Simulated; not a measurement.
# BiCuCs2Cl6, PBE +U: a self-consistent calculation at fixed positions

Program: an electronic-structure code (development build), plane waves with its own PAW datasets. The cell is a known structure type with other elements put in, then strained and with its atoms displaced. It was generated, and needn't be a real material.

## Input

Lengths are in Å, energies in eV and positions fractional. Keys for the starting density, mixing and convergence are left out.

```yaml
crystal:
  lattice:
    - [0.000436, 5.32902, 5.325752]
    - [5.321952, 0.001631, 5.324557]
    - [5.324712, 5.330585, -0.001129]
  atoms:
    - { symbol: Bi, position: [0.007341, 0.997643, 0.990112] }
    - { symbol: Cu, position: [0.491617, 0.502937, 0.499511], spin: 1.0 }
    - { symbol: Cs, position: [0.749606, 0.750843, 0.753468] }
    - { symbol: Cs, position: [0.242895, 0.245229, 0.251536] }
    - { symbol: Cl, position: [0.750554, 0.747735, 0.250983] }
    - { symbol: Cl, position: [0.250916, 0.256461, 0.735532] }
    - { symbol: Cl, position: [0.255118, 0.749347, 0.734414] }
    - { symbol: Cl, position: [0.751375, 0.246932, 0.252041] }
    - { symbol: Cl, position: [0.752928, 0.245478, 0.754801] }
    - { symbol: Cl, position: [0.24851, 0.751468, 0.249166] }
kpoints:
  mp_grid: { grid: [3, 3, 3], shift: [0.0, 0.0, 0.0] }
magnetization:
  spin_polarized: true
scf:
  occupations: { method: methfessel_paxton, width: 0.2789 }
  lower_state_search: "off"
hamiltonian:
  pseudopotentials: { kind: paw }
  xc: pbe
  hubbard:
    projectors: all-electron-ortho-atomic
    sites: [{ species: Cu, l: d, u_eff: 5.92 }]
basis:
  ecutwfc: 420
```

## Result

- Free energy: -36852.9585 eV per cell, -3685.2959 eV per atom (its zero depends on the PAW datasets)
- Energy extrapolated to zero smearing: -36852.9585 eV per cell
- Valence electrons: 94
- k-points at the start of the run: 14
- Spin: collinear, with every site's spin moment under 0.01 μB

Electrons near each atom are the smooth valence density's integral over a sphere (radii in Å: Bi 1.40, Cu 1.40, Cs 1.40, Cl 1.28). The spheres may overlap, only waves up to 11 Å⁻¹ are summed, and the values aren't ionic charges.

| Atom | Electrons |
|---|---|
| Bi 1 | 12.61 |
| Cu 2 | 18.10 |
| Cs 3 | 6.68 |
| Cs 4 | 6.69 |
| Cl 5 | 6.20 |
| Cl 6 | 6.21 |
| Cl 7 | 6.22 |
| Cl 8 | 6.20 |
| Cl 9 | 6.22 |
| Cl 10 | 6.22 |

Eigenvalues of the Hubbard occupation matrices (spin up; spin down):

- Cu 2 3d: 0.99 0.99 1.00 1.00 1.00; 0.99 0.99 1.00 1.00 1.00

Long-wave Fourier components of the smooth valence density, as its integral over the cell times exp(-iG·r), in electrons:

| h k l | d, Å | Re | Im |
|---|---|---|---|
| 0 0 1 | 6.152 | -6.27 | 0.61 |
| 1 1 1 | 6.150 | -5.92 | -0.31 |
| 1 0 0 | 6.150 | -4.98 | -1.46 |
| 0 1 0 | 6.148 | -5.07 | 0.52 |
| 1 0 1 | 5.329 | 28.1 | 1.93 |
| 1 1 0 | 5.326 | 28.1 | -0.05 |
| 0 1 1 | 5.323 | 28.1 | 0.35 |
| 1 1 2 | 3.767 | 24.8 | 1.66 |
| 2 1 1 | 3.767 | 24.7 | 1.71 |
| 0 1 -1 | 3.767 | 24.8 | -0.52 |
| 1 0 -1 | 3.766 | 24.8 | 1.18 |
| 1 -1 0 | 3.765 | 24.8 | 1.15 |
| 1 2 1 | 3.764 | 24.8 | 0.51 |
| 1 0 2 | 3.214 | -8.78 | -0.32 |

This state isn't known to be the ground state.
